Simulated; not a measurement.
# SnLuAu, PBE: a self-consistent calculation at fixed positions

Program: an electronic-structure code (development build), plane waves with its own PAW datasets. The cell is strained, with displaced atoms. It was generated, and needn't be a real material.

## Input

Lengths are in Å, energies in eV and positions fractional. Keys for the starting density, mixing and convergence are left out.

```yaml
crystal:
  lattice:
    - [-0.002624, 3.304747, 3.309767]
    - [3.269327, 0.043387, 3.263756]
    - [3.283111, 3.272521, 0.029603]
  atoms:
    - { symbol: Sn, position: [0.977416, 0.008199, 0.024987] }
    - { symbol: Lu, position: [0.471574, 0.488639, 0.53215] }
    - { symbol: Au, position: [0.250821, 0.306254, 0.213201] }
kpoints:
  mp_grid: { grid: [5, 5, 5], shift: [0.5, 0.5, 0.5] }
magnetization:
  spin_polarized: false
scf:
  occupations: { method: fermi_dirac, width: 0.0433 }
  lower_state_search: "off"
hamiltonian:
  pseudopotentials: { kind: paw }
  xc: pbe
basis:
  ecutwfc: 420
```

## Result

- Free energy: -33907.8106 eV per cell, -11302.6035 eV per atom (its zero depends on the PAW datasets)
- Energy extrapolated to zero smearing: -33907.8097 eV per cell
- Valence electrons: 58
- k-points at the start of the run: 63
- Spin: not polarised

Electrons near each atom are the smooth valence density's integral over a sphere (radii in Å: Sn 1.40, Lu 1.40, Au 1.40). The spheres may overlap, only waves up to 11 Å⁻¹ are summed, and the values aren't ionic charges.

| Atom | Electrons |
|---|---|
| Sn 1 | 12.39 |
| Lu 2 | 22.98 |
| Au 3 | 18.15 |

Long-wave Fourier components of the smooth valence density, as the integral over the cell of the density times exp(-iG·r), in electrons:

| h k l | d, Å | Re | Im |
|---|---|---|---|
| 1 0 0 | 3.809 | -9.45 | -16.0 |
| 1 1 1 | 3.805 | -7.79 | 12.2 |
| 0 0 1 | 3.760 | -6.08 | -11.1 |
| 0 1 0 | 3.739 | -14.3 | -14.8 |
| 0 1 1 | 3.277 | 14.0 | -2.64 |
| 1 1 0 | 3.271 | 14.4 | 9.66 |
| 1 0 1 | 3.266 | 14.5 | -3.37 |
| 2 1 1 | 2.339 | 29.2 | 2.55 |
| 1 0 -1 | 2.321 | 27.8 | 5.10 |
| 1 1 2 | 2.318 | 28.9 | -2.66 |
| 1 -1 0 | 2.309 | 28.6 | 5.70 |
| 1 2 1 | 2.309 | 28.1 | -3.06 |
| 0 1 -1 | 2.285 | 26.9 | -0.27 |
| 2 1 0 | 1.987 | -3.85 | 2.35 |

This state isn't known to be the ground state.
